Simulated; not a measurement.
# Cu2CaS2, a composed functional: a self-consistent calculation at fixed positions

Program: an electronic-structure code (development build), plane waves with its own PAW datasets. The cell matches entry 4001658 of the Crystallography Open Database, at 1.036 times its volume per atom.

## Input

Lengths are in Å, energies in eV and positions fractional. Keys for the starting density, mixing and convergence are left out.

```yaml
crystal:
  lattice:
    - [3.98723607, 0.0, 0.0]
    - [-1.99361803, 3.45304763, 0.0]
    - [0.0, 0.0, 6.60120326]
  atoms:
    - { symbol: Cu, position: [0.3333, 0.6667, 0.37649] }
    - { symbol: Cu, position: [0.6667, 0.3333, 0.62351] }
    - { symbol: Ca, position: [0.0, 0.0, 0.0] }
    - { symbol: S, position: [0.3333, 0.6667, 0.7463] }
    - { symbol: S, position: [0.6667, 0.3333, 0.2537] }
kpoints:
  mp_grid: { grid: [3, 3, 2], shift: [0, 0, 0] }
magnetization:
  spin_polarized: false
scf:
  occupations: { method: fermi_dirac, width: 0.1031 }
hamiltonian:
  pseudopotentials: { kind: paw }
  xc:
    exchange: pbe
    correlation: pbe
    exx: [{ coeff: 0.17, omega: 1.124 }, { coeff: 0.035 }]
basis:
  ecutwfc: 420
```

## Result

The hybrid ran on the mesh above. Its free energy and density were then corrected to a 5×5×3 mesh, by adding the change that a PBE run showed between the two meshes.

- Free energy: -16875.7587 eV per cell, -3375.1517 eV per atom (its zero depends on the PAW datasets)
- Valence electrons: 60
- k-points at the start of the run: 8
- Spin: not polarised

Electrons near each atom are the smooth valence density's integral over a sphere (radii in Å: Cu 1.40, Ca 1.40, S 1.32). The spheres may overlap, only waves up to 11 Å⁻¹ are summed, and the values aren't ionic charges.

| Atom | Electrons |
|---|---|
| Cu 1 | 18.49 |
| Cu 2 | 18.49 |
| Ca 3 | 8.43 |
| S 4 | 5.46 |
| S 5 | 5.46 |

Long-wave Fourier components of the smooth valence density, as its integral over the cell times exp(-iG·r), in electrons:

| h k l | d, Å | Re | Im |
|---|---|---|---|
| 0 0 1 | 6.601 | -17.2 | 0.00 |
| 1 -1 0 | 3.453 | -12.5 | 0.00 |
| 0 1 0 | 3.453 | -12.5 | 0.00 |
| 1 0 0 | 3.453 | -12.5 | 0.00 |
| 0 0 2 | 3.301 | 0.45 | 0.00 |
| 1 -1 1 | 3.060 | 29.4 | 0.00 |
| 1 -1 -1 | 3.060 | 3.09 | 0.00 |
| 0 1 1 | 3.060 | 29.3 | 0.00 |
| 0 1 -1 | 3.060 | 3.08 | 0.00 |
| 1 0 1 | 3.060 | 3.08 | 0.00 |
| 1 0 -1 | 3.060 | 29.3 | 0.00 |
| 1 -1 2 | 2.386 | -16.5 | 0.00 |
| 1 -1 -2 | 2.386 | 28.2 | 0.00 |
| 0 1 2 | 2.386 | -16.5 | 0.00 |

This state isn't known to be the ground state.
